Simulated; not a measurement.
# CdNi3N, PBEsol +U: a self-consistent calculation at fixed positions

Program: an electronic-structure code (development build), plane waves with its own PAW datasets. The cell is strained, with displaced atoms. It was generated, and needn't be a real material.

## Input

Lengths are in Å, energies in eV and positions fractional. Keys for the starting density, mixing and convergence are left out.

```yaml
crystal:
  lattice:
    - [3.857275, 0.009363, 0.006048]
    - [0.009363, 3.896392, -0.070119]
    - [0.006048, -0.070119, 3.862682]
  atoms:
    - { symbol: Cd, position: [0.988898, 0.016583, 0.003236] }
    - { symbol: Ni, position: [0.984972, 0.488038, 0.505418] }
    - { symbol: Ni, position: [0.472954, 0.030709, 0.416267] }
    - { symbol: Ni, position: [0.518608, 0.483911, 0.971017] }
    - { symbol: "N", position: [0.493616, 0.502447, 0.461148] }
kpoints:
  mp_grid: { grid: [5, 5, 5], shift: [0.0, 0.0, 0.0] }
magnetization:
  spin_polarized: true
scf:
  occupations: { method: fermi_dirac }
hamiltonian:
  pseudopotentials: { kind: paw }
  xc: pbesol
  hubbard:
    projectors: all-electron-ortho-atomic
    sites: [{ species: Ni, l: d, u_eff: 5.64 }]
    double_counting: amf
basis:
  ecutwfc: 420
```

## Result

- Free energy: -25978.9975 eV per cell, -5195.7995 eV per atom (its zero depends on the PAW datasets)
- Energy extrapolated to zero smearing: -25978.9762 eV per cell
- Valence electrons: 79
- k-points at the start of the run: 63
- Spin: collinear
- Total spin moment of the cell: about 1.1 μB

Electrons near each atom are the smooth valence density's integral over a sphere (radii in Å: Cd 1.40, Ni 1.38, N 1.02). The spheres may overlap, only waves up to 11 Å⁻¹ are summed, and the values aren't ionic charges. The spin moments are the program's own, from other spheres that don't overlap.

| Atom | Electrons | Spin moment, μB |
|---|---|---|
| Cd 1 | 19.04 | -0.01 |
| Ni 2 | 18.05 | 0.46 |
| Ni 3 | 18.13 | 0.45 |
| Ni 4 | 18.10 | 0.47 |
| N 5 | 5.10 | -0.26 |

Long-wave Fourier components of the smooth valence density, as its integral over the cell times exp(-iG·r), in electrons:

| h k l | d, Å | Re | Im |
|---|---|---|---|
| 0 1 0 | 3.894 | -3.64 | -7.12 |
| 0 0 1 | 3.861 | -1.49 | -5.58 |
| 1 0 0 | 3.857 | -3.19 | 1.56 |
| 0 1 -1 | 2.793 | 5.86 | 9.27 |
| 1 1 0 | 2.747 | 2.86 | -2.48 |
| 1 -1 0 | 2.734 | 2.99 | -5.31 |
| 1 0 1 | 2.733 | -0.47 | 8.18 |
| 1 0 -1 | 2.724 | 2.38 | -1.85 |
| 0 1 1 | 2.694 | 3.59 | -8.16 |
| 1 1 -1 | 2.263 | 40.4 | -5.53 |
| 1 -1 1 | 2.261 | 38.2 | 9.19 |
| 1 1 1 | 2.214 | 40.2 | 7.64 |
| 1 -1 -1 | 2.203 | 40.5 | -3.18 |
| 0 2 0 | 1.947 | 40.2 | -2.22 |

This state isn't known to be the ground state.
